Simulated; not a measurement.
# Ir2As4, r2SCANh: a self-consistent calculation at fixed positions

Program: an electronic-structure code (development build), plane waves with its own PAW datasets. The cell is a known structure type with other elements put in, at an estimated volume. It was generated, and needn't be a real material.

## Input

Lengths are in Å, energies in eV and positions fractional. Keys for the starting density, mixing and convergence are left out.

```yaml
crystal:
  lattice:
    - [5.374142, 0.0, 0.0]
    - [0.0, 6.12216, 0.0]
    - [0.0, 0.0, 2.9391]
  atoms:
    - { symbol: Ir, position: [0.0, 0.0, 0.0] }
    - { symbol: Ir, position: [0.5, 0.5, 0.5] }
    - { symbol: As, position: [0.17, 0.3666, 0.0] }
    - { symbol: As, position: [0.83, 0.6334, 0.0] }
    - { symbol: As, position: [0.67, 0.1334, 0.5] }
    - { symbol: As, position: [0.33, 0.8666, 0.5] }
kpoints:
  mp_grid: { grid: [2, 2, 4], shift: [0, 0, 0] }
magnetization:
  spin_polarized: false
scf:
  occupations: { method: fermi_dirac }
hamiltonian:
  pseudopotentials: { kind: paw }
  xc: r2scanh
basis:
  ecutwfc: 500
```

## Result

The hybrid ran on the mesh above. Its free energy and density were then corrected to a 4×3×6 mesh, by adding the change that an r2SCAN run showed between the two meshes.

- Free energy: -43353.2297 eV per cell, -7225.5383 eV per atom (its zero depends on the PAW datasets)
- Valence electrons: 94
- k-points at the start of the run: 12
- Spin: not polarised

Electrons near each atom are the smooth valence density's integral over a sphere (radii in Å: Ir 1.40, As 1.40). The spheres may overlap, only waves up to 11 Å⁻¹ are summed, and the values aren't ionic charges.

| Atom | Electrons |
|---|---|
| Ir 1 | 16.45 |
| Ir 2 | 16.45 |
| As 3 | 14.46 |
| As 4 | 14.46 |
| As 5 | 14.46 |
| As 6 | 14.46 |

Long-wave Fourier components of the smooth valence density, as the integral over the cell of the density times exp(-iG·r), in electrons:

| h k l | d, Å | Re | Im |
|---|---|---|---|
| 1 1 0 | 4.039 | 9.93 | 0.00 |
| 1 -1 0 | 4.039 | 9.93 | 0.00 |
| 0 2 0 | 3.061 | 16.1 | 0.00 |
| 2 0 0 | 2.687 | -2.16 | 0.00 |
| 1 2 0 | 2.660 | 32.1 | 0.00 |
| 1 -2 0 | 2.660 | -32.1 | 0.00 |
| 0 1 1 | 2.650 | -7.15 | 0.00 |
| 0 1 -1 | 2.650 | -7.15 | 0.00 |
| 1 0 1 | 2.579 | 34.3 | 0.00 |
| 1 0 -1 | 2.579 | 34.3 | 0.00 |
| 2 1 0 | 2.461 | -21.8 | 0.00 |
| 2 -1 0 | 2.461 | 21.8 | 0.00 |
| 1 1 1 | 2.377 | -21.9 | 0.00 |
| 1 1 -1 | 2.377 | -21.9 | 0.00 |

This state isn't known to be the ground state.
